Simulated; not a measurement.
# Ni2Cl2Se, r2SCAN with spin-orbit coupling: a self-consistent calculation at fixed positions

Program: an electronic-structure code (development build), plane waves with its own PAW datasets. The cell is a known structure type with other elements put in, at an estimated volume. It was generated, and needn't be a real material.

## Input

Lengths are in Å, energies in eV and positions fractional. Keys for the starting density, mixing and convergence are left out.

```yaml
crystal:
  lattice:
    - [0.0, 4.141063, 0.0]
    - [4.141063, 0.0, 0.0]
    - [2.070531, 2.070531, -4.973572]
  atoms:
    - { symbol: Ni, position: [0.75, 0.25, 0.5] }
    - { symbol: Ni, position: [0.25, 0.75, 0.5] }
    - { symbol: Cl, position: [0.375, 0.375, 0.25] }
    - { symbol: Cl, position: [0.625, 0.625, 0.75] }
    - { symbol: Se, position: [0.0, 0.0, 0.0] }
kpoints:
  mp_grid: { grid: [5, 5, 4], shift: [0.5, 0.5, 0.5] }
magnetization:
  noncollinear: true
  spin_orbit: true
scf:
  occupations: { method: fermi_dirac, width: 0.0322 }
hamiltonian:
  pseudopotentials: { kind: paw_fr }
  xc: r2scan
basis:
  ecutwfc: 500
```

## Result

- Free energy: -19326.3954 eV per cell, -3865.2791 eV per atom (its zero depends on the PAW datasets)
- Energy extrapolated to zero smearing: -19326.3809 eV per cell
- Valence electrons: 66
- k-points at the start of the run: 30
- Spin: spinor wavefunctions, with every site's spin moment under 0.01 μB

Electrons near each atom are the smooth valence density's integral over a sphere (radii in Å: Ni 1.38, Cl 1.28, Se 1.40). The spheres may overlap, only waves up to 11 Å⁻¹ are summed, and the values aren't ionic charges.

| Atom | Electrons |
|---|---|
| Ni 1 | 17.32 |
| Ni 2 | 17.32 |
| Cl 3 | 6.32 |
| Cl 4 | 6.32 |
| Se 5 | 14.78 |

Long-wave Fourier components of the smooth valence density, as its integral over the cell times exp(-iG·r), in electrons:

| h k l | d, Å | Re | Im |
|---|---|---|---|
| 0 0 1 | 4.974 | -18.3 | 0.00 |
| 0 1 0 | 3.823 | 6.05 | 0.00 |
| 0 1 1 | 3.823 | 6.05 | 0.00 |
| 1 0 0 | 3.823 | 6.05 | 0.00 |
| 1 0 1 | 3.823 | 6.05 | 0.00 |
| 1 1 1 | 2.928 | -9.55 | 0.00 |
| 1 -1 0 | 2.928 | -9.55 | 0.00 |
| 0 1 -1 | 2.588 | 13.6 | 0.00 |
| 1 0 -1 | 2.588 | 13.6 | 0.00 |
| 0 1 2 | 2.588 | 13.6 | 0.00 |
| 1 0 2 | 2.588 | 13.6 | 0.00 |
| 1 1 0 | 2.523 | 34.3 | 0.00 |
| 1 1 2 | 2.523 | 34.3 | 0.00 |
| 1 -1 1 | 2.523 | 34.3 | 0.00 |

A later search on this cell and these settings reached a state 139 meV per atom lower, so the state above isn't the ground state.
